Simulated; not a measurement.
# Ba3Bi3Br3, a composed functional: a self-consistent calculation at fixed positions

Program: an electronic-structure code (development build), plane waves with its own PAW datasets. The cell is a known structure type with other elements put in, at an estimated volume. It was generated, and needn't be a real material.

## Input

Lengths are in Å, energies in eV and positions fractional. Keys for the starting density, mixing and convergence are left out.

```yaml
crystal:
  lattice:
    - [4.463832, 7.73158, 0.0]
    - [-4.463832, 7.73158, 0.0]
    - [0.0, 0.0, 5.290506]
  atoms:
    - { symbol: Ba, position: [0.4195, 0.5805, 0.0] }
    - { symbol: Ba, position: [0.5805, 0.0, 0.0] }
    - { symbol: Ba, position: [0.0, 0.4195, 0.0] }
    - { symbol: Bi, position: [0.0, 0.0, 0.0] }
    - { symbol: Br, position: [0.241, 0.0, 0.5] }
    - { symbol: Br, position: [0.0, 0.759, 0.5] }
    - { symbol: Br, position: [0.759, 0.241, 0.5] }
    - { symbol: Bi, position: [0.6667, 0.6666, 0.5] }
    - { symbol: Bi, position: [0.3333, 0.3334, 0.5] }
kpoints:
  mp_grid: { grid: [1, 1, 2], shift: [0, 0, 0] }
magnetization:
  spin_polarized: false
scf:
  occupations: { method: fermi_dirac }
hamiltonian:
  pseudopotentials: { kind: paw }
  xc:
    exchange: pbe
    correlation: pbe
    exx: { coeff: 0.267, omega: 0.198 }
basis:
  ecutwfc: 420
```

## Result

The hybrid ran on the mesh above. Its free energy and density were then corrected to a 3×3×4 mesh, by adding the change that a PBE run showed between the two meshes.

- Free energy: -63427.2867 eV per cell, -7047.4763 eV per atom (its zero depends on the PAW datasets)
- Valence electrons: 96
- k-points at the start of the run: 2
- Spin: not polarised

Electrons near each atom are the smooth valence density's integral over a sphere (radii in Å: Ba 1.40, Bi 1.40, Br 1.40). The spheres may overlap, only waves up to 11 Å⁻¹ are summed, and the values aren't ionic charges.

| Atom | Electrons |
|---|---|
| Ba 1 | 7.29 |
| Ba 2 | 7.29 |
| Ba 3 | 7.29 |
| Bi 4 | 12.68 |
| Br 5 | 5.99 |
| Br 6 | 5.99 |
| Br 7 | 5.99 |
| Bi 8 | 12.82 |
| Bi 9 | 12.82 |

Long-wave Fourier components of the smooth valence density, as its integral over the cell times exp(-iG·r), in electrons:

| h k l | d, Å | Re | Im |
|---|---|---|---|
| 0 1 0 | 7.732 | 0.74 | 0.00 |
| 1 0 0 | 7.732 | 0.76 | 0.00 |
| 1 1 0 | 7.732 | 0.76 | 0.00 |
| 0 0 1 | 5.290 | -8.39 | 0.00 |
| 1 -1 0 | 4.464 | 21.8 | 1.48 |
| 1 2 0 | 4.464 | 21.8 | 1.48 |
| 2 1 0 | 4.464 | 21.8 | -1.48 |
| 0 1 1 | 4.366 | 12.3 | 0.00 |
| 0 1 -1 | 4.366 | 12.3 | 0.00 |
| 1 0 1 | 4.366 | 12.3 | 0.00 |
| 1 0 -1 | 4.366 | 12.3 | 0.00 |
| 1 1 1 | 4.366 | 12.3 | 0.00 |
| 1 1 -1 | 4.366 | 12.3 | 0.00 |
| 0 2 0 | 3.866 | 5.78 | 0.00 |

This state isn't known to be the ground state.
